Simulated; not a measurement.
# Zn5La, r2SCAN: a self-consistent calculation at fixed positions

Program: an electronic-structure code (development build), plane waves with its own PAW datasets. The cell is strained, with displaced atoms. It was generated, and needn't be a real material.

## Input

Lengths are in Å, energies in eV and positions fractional. Keys for the starting density, mixing and convergence are left out.

```yaml
crystal:
  lattice:
    - [2.659591, 4.62172, -0.011575]
    - [-2.666895, 4.625937, -0.005823]
    - [-0.004478, -0.007821, 4.161496]
  atoms:
    - { symbol: Zn, position: [0.248551, 0.418139, 0.967601] }
    - { symbol: Zn, position: [0.712146, 0.70263, 0.979676] }
    - { symbol: La, position: [0.012274, 0.974801, 0.990742] }
    - { symbol: Zn, position: [0.505687, 0.415298, 0.484074] }
    - { symbol: Zn, position: [0.497288, 0.987673, 0.492095] }
    - { symbol: Zn, position: [0.969866, 0.48282, 0.582323] }
kpoints:
  mp_grid: { grid: [4, 4, 4], shift: [0.5, 0.5, 0.5] }
magnetization:
  spin_polarized: false
scf:
  occupations: { method: fermi_dirac }
  lower_state_search: "off"
hamiltonian:
  pseudopotentials: { kind: paw }
  xc: r2scan
basis:
  ecutwfc: 500
```

## Result

- Free energy: -22892.2731 eV per cell, -3815.3788 eV per atom (its zero depends on the PAW datasets)
- Energy extrapolated to zero smearing: -22892.2374 eV per cell
- Valence electrons: 71
- k-points at the start of the run: 32
- Spin: not polarised

Electrons near each atom are the smooth valence density's integral over a sphere (radii in Å: Zn 1.40, La 1.40). The spheres may overlap, only waves up to 11 Å⁻¹ are summed, and the values aren't ionic charges.

| Atom | Electrons |
|---|---|
| Zn 1 | 11.85 |
| Zn 2 | 11.80 |
| La 3 | 8.34 |
| Zn 4 | 11.46 |
| Zn 5 | 11.49 |
| Zn 6 | 11.91 |

Long-wave Fourier components of the smooth valence density, as its integral over the cell times exp(-iG·r), in electrons:

| h k l | d, Å | Re | Im |
|---|---|---|---|
| 1 1 0 | 4.624 | -17.8 | 5.12 |
| 0 1 0 | 4.619 | -13.7 | 0.34 |
| 1 0 0 | 4.612 | -5.80 | 1.30 |
| 0 0 1 | 4.162 | -2.62 | 7.01 |
| 1 1 -1 | 3.099 | 0.12 | 8.26 |
| 1 0 -1 | 3.095 | 12.1 | -7.55 |
| 0 1 -1 | 3.092 | 0.65 | 14.8 |
| 0 1 1 | 3.092 | 0.29 | 3.69 |
| 1 1 1 | 3.087 | 1.40 | -3.74 |
| 1 0 1 | 3.084 | 11.9 | 3.48 |
| 1 2 0 | 2.670 | 11.0 | -13.7 |
| 2 1 0 | 2.666 | 9.14 | -7.97 |
| 1 -1 0 | 2.663 | 5.55 | 1.33 |
| 2 2 0 | 2.312 | 18.8 | 11.7 |

This state isn't known to be the ground state.
